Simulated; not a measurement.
# Sc2Si2Au2, a composed functional: a self-consistent calculation at fixed positions

Program: an electronic-structure code (development build), plane waves with its own PAW datasets. The cell is a known structure type with other elements put in, at an estimated volume. It was generated, and needn't be a real material.

## Input

Lengths are in Å, energies in eV and positions fractional. Keys for the starting density, mixing and convergence are left out.

```yaml
crystal:
  lattice:
    - [2.132764, 3.694056, 0.0]
    - [-2.132764, 3.694056, 0.0]
    - [0.0, 0.0, 6.777995]
  atoms:
    - { symbol: Sc, position: [0.0, 0.0, 0.0012] }
    - { symbol: Sc, position: [0.0, 0.0, 0.5012] }
    - { symbol: Si, position: [0.3333, 0.3334, 0.298] }
    - { symbol: Si, position: [0.6666, 0.6667, 0.798] }
    - { symbol: Au, position: [0.3333, 0.3334, 0.7] }
    - { symbol: Au, position: [0.6666, 0.6667, 0.2] }
kpoints:
  mp_grid: { grid: [5, 5, 3], shift: [0.0, 0.0, 0.5] }
magnetization:
  spin_polarized: false
scf:
  occupations: { method: fermi_dirac }
  lower_state_search: "off"
hamiltonian:
  pseudopotentials: { kind: paw }
  xc: { exchange: r2scan, correlation: pbe }
basis:
  ecutwfc: 500
```

## Result

- Free energy: -31887.1540 eV per cell, -5314.5257 eV per atom (its zero depends on the PAW datasets)
- Energy extrapolated to zero smearing: -31887.1340 eV per cell
- Valence electrons: 68
- k-points at the start of the run: 24
- Spin: not polarised

Electrons near each atom are the smooth valence density's integral over a sphere (radii in Å: Sc 1.40, Si 1.40, Au 1.40). The spheres may overlap, only waves up to 11 Å⁻¹ are summed, and the values aren't ionic charges.

| Atom | Electrons |
|---|---|
| Sc 1 | 9.52 |
| Sc 2 | 9.52 |
| Si 3 | 3.52 |
| Si 4 | 3.52 |
| Au 5 | 18.14 |
| Au 6 | 18.14 |

Long-wave Fourier components of the smooth valence density, as the integral over the cell of the density times exp(-iG·r), in electrons:

| h k l | d, Å | Re | Im |
|---|---|---|---|
| 1 1 0 | 3.694 | -0.74 | 0.00 |
| 0 1 0 | 3.694 | -0.75 | 0.00 |
| 1 0 0 | 3.694 | -0.75 | 0.00 |
| 0 0 2 | 3.389 | -9.46 | -13.7 |
| 1 1 1 | 3.244 | -18.4 | -7.43 |
| 1 1 -1 | 3.244 | 18.4 | -7.43 |
| 0 1 1 | 3.244 | 18.4 | 7.42 |
| 0 1 -1 | 3.244 | -18.4 | 7.43 |
| 1 0 1 | 3.244 | 18.4 | 7.43 |
| 1 0 -1 | 3.244 | -18.4 | 7.42 |
| 1 1 2 | 2.497 | 18.7 | 5.17 |
| 1 1 -2 | 2.497 | 18.7 | -5.17 |
| 0 1 2 | 2.497 | 18.7 | 5.18 |
| 0 1 -2 | 2.497 | 18.7 | -5.18 |

This state isn't known to be the ground state.
